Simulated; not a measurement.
# SnTl2S2Se6, r2SCAN: a self-consistent calculation at fixed positions

Program: an electronic-structure code (development build), plane waves with its own PAW datasets. The cell is a known structure type with other elements put in, at an estimated volume. It was generated, and needn't be a real material.

## Input

Lengths are in Å, energies in eV and positions fractional. Keys for the starting density, mixing and convergence are left out.

```yaml
crystal:
  lattice:
    - [6.999486, 0.0, 0.0]
    - [-3.499743, 6.061733, 0.0]
    - [0.0, 0.0, 7.506634]
  atoms:
    - { symbol: Sn, position: [0.0, 0.0, 0.0] }
    - { symbol: Tl, position: [0.33333, 0.66667, 0.3823] }
    - { symbol: Tl, position: [0.66667, 0.33333, 0.6177] }
    - { symbol: S, position: [0.33333, 0.66667, 0.9266] }
    - { symbol: S, position: [0.66667, 0.33333, 0.0734] }
    - { symbol: Se, position: [0.2051, 0.3346, 0.7684] }
    - { symbol: Se, position: [0.6654, 0.8705, 0.7684] }
    - { symbol: Se, position: [0.1295, 0.7949, 0.7684] }
    - { symbol: Se, position: [0.7949, 0.6654, 0.2316] }
    - { symbol: Se, position: [0.3346, 0.1295, 0.2316] }
    - { symbol: Se, position: [0.8705, 0.2051, 0.2316] }
kpoints:
  mp_grid: { grid: [3, 3, 3], shift: [0.0, 0.0, 0.0] }
magnetization:
  spin_polarized: false
scf:
  occupations: { method: fermi_dirac, width: 0.0452 }
  lower_state_search: "off"
hamiltonian:
  pseudopotentials: { kind: paw }
  xc: r2scan
basis:
  ecutwfc: 500
```

## Result

- Free energy: -63636.2780 eV per cell, -5785.1162 eV per atom (its zero depends on the PAW datasets)
- Energy extrapolated to zero smearing: -63636.2626 eV per cell
- Valence electrons: 148
- k-points at the start of the run: 8
- Spin: not polarised

Electrons near each atom are the smooth valence density's integral over a sphere (radii in Å: Sn 1.40, Tl 1.40, S 1.32, Se 1.40). The spheres may overlap, only waves up to 11 Å⁻¹ are summed, and the values aren't ionic charges.

| Atom | Electrons |
|---|---|
| Sn 1 | 12.23 |
| Tl 2 | 11.11 |
| Tl 3 | 11.11 |
| S 4 | 5.23 |
| S 5 | 5.23 |
| Se 6 | 14.95 |
| Se 7 | 14.95 |
| Se 8 | 14.95 |
| Se 9 | 14.95 |
| Se 10 | 14.95 |
| Se 11 | 14.95 |

Long-wave Fourier components of the smooth valence density, as its integral over the cell times exp(-iG·r), in electrons:

| h k l | d, Å | Re | Im |
|---|---|---|---|
| 0 0 1 | 7.507 | 15.1 | 0.00 |
| 0 1 0 | 6.062 | 9.41 | 0.00 |
| 1 0 0 | 6.062 | 9.41 | 0.00 |
| 1 -1 0 | 6.062 | 9.41 | 0.00 |
| 0 1 1 | 4.716 | 1.84 | 0.00 |
| 0 1 -1 | 4.716 | 29.5 | 0.00 |
| 1 0 1 | 4.716 | 29.5 | 0.00 |
| 1 0 -1 | 4.716 | 1.84 | 0.00 |
| 1 -1 1 | 4.716 | 1.84 | 0.00 |
| 1 -1 -1 | 4.716 | 29.5 | 0.00 |
| 0 0 2 | 3.753 | -56.7 | 0.00 |
| 1 1 0 | 3.500 | 5.91 | 0.00 |
| 1 -2 0 | 3.500 | 5.91 | 0.00 |
| 2 -1 0 | 3.500 | 5.91 | 0.00 |

This state isn't known to be the ground state.
